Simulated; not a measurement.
# Br2Be2F6, r2SCAN: a self-consistent calculation at fixed positions

Program: an electronic-structure code (development build), plane waves with its own PAW datasets. The cell is a known structure type with other elements put in, then strained and with its atoms displaced. It was generated, and needn't be a real material.

## Input

Lengths are in Å, energies in eV and positions fractional. Keys for the starting density, mixing and convergence are left out.

```yaml
crystal:
  lattice:
    - [3.307347, -0.020753, -0.005448]
    - [1.687433, -5.38053, 0.004421]
    - [0.01295, 0.01044, -7.867463]
  atoms:
    - { symbol: Br, position: [0.734206, 0.471304, 0.756791] }
    - { symbol: Br, position: [0.232254, 0.490405, 0.245114] }
    - { symbol: Be, position: [0.992765, 0.980111, 0.993343] }
    - { symbol: Be, position: [0.045954, 0.00351, 0.501764] }
    - { symbol: F, position: [0.044558, 0.88562, 0.756041] }
    - { symbol: F, position: [0.963492, 0.215867, 0.249027] }
    - { symbol: F, position: [0.594666, 0.768984, 0.056388] }
    - { symbol: F, position: [0.357097, 0.212526, 0.559401] }
    - { symbol: F, position: [0.417007, 0.235867, 0.96976] }
    - { symbol: F, position: [0.613983, 0.743662, 0.41624] }
kpoints:
  mp_grid: { grid: [6, 4, 3], shift: [0.0, 0.0, 0.0] }
magnetization:
  spin_polarized: false
scf:
  occupations: { method: methfessel_paxton, width: 0.0271 }
  lower_state_search: "off"
hamiltonian:
  pseudopotentials: { kind: paw }
  xc: r2scan
basis:
  ecutwfc: 500
```

## Result

- Free energy: -10624.7439 eV per cell, -1062.4744 eV per atom (its zero depends on the PAW datasets)
- Energy extrapolated to zero smearing: -10624.7439 eV per cell
- Valence electrons: 60
- k-points at the start of the run: 38
- Spin: not polarised

Electrons near each atom are the smooth valence density's integral over a sphere (radii in Å: Br 1.40, Be 1.31, F 0.96). The spheres may overlap, only waves up to 11 Å⁻¹ are summed, and the values aren't ionic charges.

| Atom | Electrons |
|---|---|
| Br 1 | 5.65 |
| Br 2 | 5.79 |
| Be 3 | 1.23 |
| Be 4 | 1.19 |
| F 5 | 6.65 |
| F 6 | 6.63 |
| F 7 | 6.66 |
| F 8 | 6.67 |
| F 9 | 6.64 |
| F 10 | 6.63 |

Long-wave Fourier components of the smooth valence density, as its integral over the cell times exp(-iG·r), in electrons:

| h k l | d, Å | Re | Im |
|---|---|---|---|
| 0 0 1 | 7.867 | 1.60 | -1.75 |
| 0 1 0 | 5.370 | 0.73 | -2.98 |
| 0 1 -1 | 4.441 | 0.94 | -3.84 |
| 0 1 1 | 4.430 | -0.94 | 4.26 |
| 0 0 2 | 3.934 | -0.92 | -0.01 |
| 0 1 -2 | 3.177 | 5.95 | 1.33 |
| 1 1 0 | 3.172 | -7.30 | -4.30 |
| 0 1 2 | 3.169 | -0.40 | -0.85 |
| 1 0 0 | 3.150 | -6.06 | -0.67 |
| 1 1 1 | 2.944 | -5.74 | 6.66 |
| 1 1 -1 | 2.939 | 8.48 | -2.17 |
| 1 0 1 | 2.928 | 0.57 | 2.30 |
| 1 0 -1 | 2.920 | -4.24 | 0.19 |
| 0 2 0 | 2.685 | -19.1 | 1.56 |

This state isn't known to be the ground state.
